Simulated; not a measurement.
# ScHf7O16, r2SCAN: a self-consistent calculation at fixed positions

Program: an electronic-structure code (development build), plane waves with its own PAW datasets. The cell is a crystal's, with a point defect. It was generated, and needn't be a real material.

## Input

Lengths are in Å, energies in eV and positions fractional. Keys for the starting density, mixing and convergence are left out.

```yaml
crystal:
  lattice:
    - [0.0, 5.13385778, 5.13385778]
    - [5.13385778, 0.0, 5.13385778]
    - [5.13385778, 5.13385778, 0.0]
  atoms:
    - { symbol: Sc, position: [0.0, 0.0, 0.0] }
    - { symbol: Hf, position: [0.0, 0.0, 0.5] }
    - { symbol: Hf, position: [0.0, 0.5, 0.0] }
    - { symbol: Hf, position: [0.0, 0.5, 0.5] }
    - { symbol: Hf, position: [0.5, 0.0, 0.0] }
    - { symbol: Hf, position: [0.5, 0.0, 0.5] }
    - { symbol: Hf, position: [0.5, 0.5, 0.0] }
    - { symbol: Hf, position: [0.5, 0.5, 0.5] }
    - { symbol: O, position: [0.128232469, 0.128232469, 0.128232469], spin: 0.125 }
    - { symbol: O, position: [0.128232469, 0.128232469, 0.615302593], spin: 0.125 }
    - { symbol: O, position: [0.128232469, 0.615302593, 0.128232469], spin: 0.125 }
    - { symbol: O, position: [0.125, 0.625, 0.625] }
    - { symbol: O, position: [0.615302593, 0.128232469, 0.128232469], spin: 0.125 }
    - { symbol: O, position: [0.625, 0.125, 0.625] }
    - { symbol: O, position: [0.625, 0.625, 0.125] }
    - { symbol: O, position: [0.625, 0.625, 0.625] }
    - { symbol: O, position: [0.375, 0.375, 0.375] }
    - { symbol: O, position: [0.375, 0.375, 0.875] }
    - { symbol: O, position: [0.375, 0.875, 0.375] }
    - { symbol: O, position: [0.384697407, 0.871767531, 0.871767531], spin: 0.125 }
    - { symbol: O, position: [0.875, 0.375, 0.375] }
    - { symbol: O, position: [0.871767531, 0.384697407, 0.871767531], spin: 0.125 }
    - { symbol: O, position: [0.871767531, 0.871767531, 0.384697407], spin: 0.125 }
    - { symbol: O, position: [0.871767531, 0.871767531, 0.871767531], spin: 0.125 }
kpoints:
  mp_grid: { grid: [3, 3, 3], shift: [0.0, 0.0, 0.0] }
magnetization:
  spin_polarized: true
scf:
  occupations: { method: fermi_dirac, width: 0.0363 }
hamiltonian:
  pseudopotentials: { kind: paw }
  xc: r2scan
basis:
  ecutwfc: 500
```

## Result

- Free energy: -121414.1139 eV per cell, -5058.9214 eV per atom (its zero depends on the PAW datasets)
- Energy extrapolated to zero smearing: -121414.1083 eV per cell
- Valence electrons: 289
- k-points at the start of the run: 4
- Spin: collinear, with every site's spin moment under 0.01 μB

Electrons near each atom are the smooth valence density's integral over a sphere (radii in Å: Sc 1.40, Hf 1.40, O 0.95). The spheres may overlap, only waves up to 11 Å⁻¹ are summed, and the values aren't ionic charges.

| Atom | Electrons |
|---|---|
| Sc 1 | 9.52 |
| Hf 2 | 23.99 |
| Hf 3 | 23.99 |
| Hf 4 | 23.99 |
| Hf 5 | 23.99 |
| Hf 6 | 23.99 |
| Hf 7 | 23.99 |
| Hf 8 | 23.97 |
| O 9 | 5.79 |
| O 10 | 5.79 |
| O 11 | 5.79 |
| O 12 | 5.81 |
| O 13 | 5.79 |
| O 14 | 5.81 |
| O 15 | 5.81 |
| O 16 | 5.81 |
| O 17 | 5.81 |
| O 18 | 5.81 |
| O 19 | 5.81 |
| O 20 | 5.79 |
| O 21 | 5.81 |
| O 22 | 5.79 |
| O 23 | 5.79 |
| O 24 | 5.79 |

Long-wave Fourier components of the smooth valence density, as its integral over the cell times exp(-iG·r), in electrons:

| h k l | d, Å | Re | Im |
|---|---|---|---|
| 0 0 1 | 5.928 | -14.6 | 0.00 |
| 0 1 0 | 5.928 | -14.6 | 0.00 |
| 1 0 0 | 5.928 | -14.6 | 0.00 |
| 1 1 1 | 5.928 | -14.6 | 0.00 |
| 0 1 1 | 5.134 | -15.2 | 0.00 |
| 1 0 1 | 5.134 | -15.2 | 0.00 |
| 1 1 0 | 5.134 | -15.2 | 0.00 |
| 0 1 -1 | 3.630 | -12.0 | 0.00 |
| 1 0 -1 | 3.630 | -12.0 | 0.00 |
| 1 1 2 | 3.630 | -12.0 | 0.00 |
| 1 -1 0 | 3.630 | -12.0 | 0.00 |
| 1 2 1 | 3.630 | -12.0 | 0.00 |
| 2 1 1 | 3.630 | -12.0 | 0.00 |
| 0 1 2 | 3.096 | -11.5 | 0.00 |

This state isn't known to be the ground state.
